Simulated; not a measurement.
# NaScTe2, a composed functional: a self-consistent calculation at fixed positions

Program: an electronic-structure code (development build), plane waves with its own PAW datasets. The cell is a known structure type with other elements put in, at an estimated volume, with no exact symmetry. It was generated, and needn't be a real material.

## Input

Lengths are in Å, energies in eV and positions fractional. Keys for the starting density, mixing and convergence are left out.

```yaml
crystal:
  lattice:
    - [4.20187962, -0.00852384, -0.03225649]
    - [-2.10832172, 3.647577, -0.02474149]
    - [-2.16079363, 1.13473249, 7.54789248]
  atoms:
    - { symbol: Na, position: [0.981514, 0.950563, 0.044627] }
    - { symbol: Sc, position: [0.558245, 0.526083, 0.484468] }
    - { symbol: Te, position: [0.219059, 0.748636, 0.738504] }
    - { symbol: Te, position: [0.760965, 0.246339, 0.252526] }
kpoints:
  mp_grid: { grid: [3, 3, 2], shift: [0, 0, 0] }
magnetization:
  spin_polarized: false
scf:
  occupations: { method: methfessel_paxton, width: 0.1283 }
hamiltonian:
  pseudopotentials: { kind: paw }
  xc: { exchange: pbe, correlation: pbe, exx: { coeff: 0.275 } }
basis:
  ecutwfc: 420
```

## Result

The hybrid ran on the mesh above. Its free energy and density were then corrected to a 5×5×3 mesh, by adding the change that a PBE run showed between the two meshes.

- Free energy: -17595.7096 eV per cell, -4398.9274 eV per atom (its zero depends on the PAW datasets)
- Valence electrons: 52
- k-points at the start of the run: 10
- Spin: not polarised

Electrons near each atom are the smooth valence density's integral over a sphere (radii in Å: Na 1.40, Sc 1.40, Te 1.40). The spheres may overlap, only waves up to 11 Å⁻¹ are summed, and the values aren't ionic charges.

| Atom | Electrons |
|---|---|
| Na 1 | 8.33 |
| Sc 2 | 9.24 |
| Te 3 | 14.17 |
| Te 4 | 14.29 |

Long-wave Fourier components of the smooth valence density, as its integral over the cell times exp(-iG·r), in electrons:

| h k l | d, Å | Re | Im |
|---|---|---|---|
| 0 0 1 | 7.543 | -2.93 | -3.24 |
| 0 0 2 | 3.772 | -9.16 | -3.73 |
| 0 1 0 | 3.609 | -0.09 | 3.32 |
| 1 -1 -1 | 3.601 | -1.77 | 2.65 |
| 1 0 0 | 3.573 | 3.32 | 3.56 |
| 1 0 -1 | 3.484 | -8.55 | -1.14 |
| 1 -1 0 | 3.469 | -7.35 | -3.77 |
| 0 1 1 | 3.445 | -7.23 | -1.20 |
| 0 1 -1 | 3.094 | 31.0 | 1.86 |
| 1 -1 -2 | 3.068 | 31.2 | -0.23 |
| 1 0 1 | 3.023 | 31.1 | -1.04 |
| 1 0 -2 | 2.868 | -0.72 | 7.30 |
| 1 -1 1 | 2.837 | 3.20 | -2.06 |
| 0 1 2 | 2.807 | 1.90 | -1.64 |

This state isn't known to be the ground state.
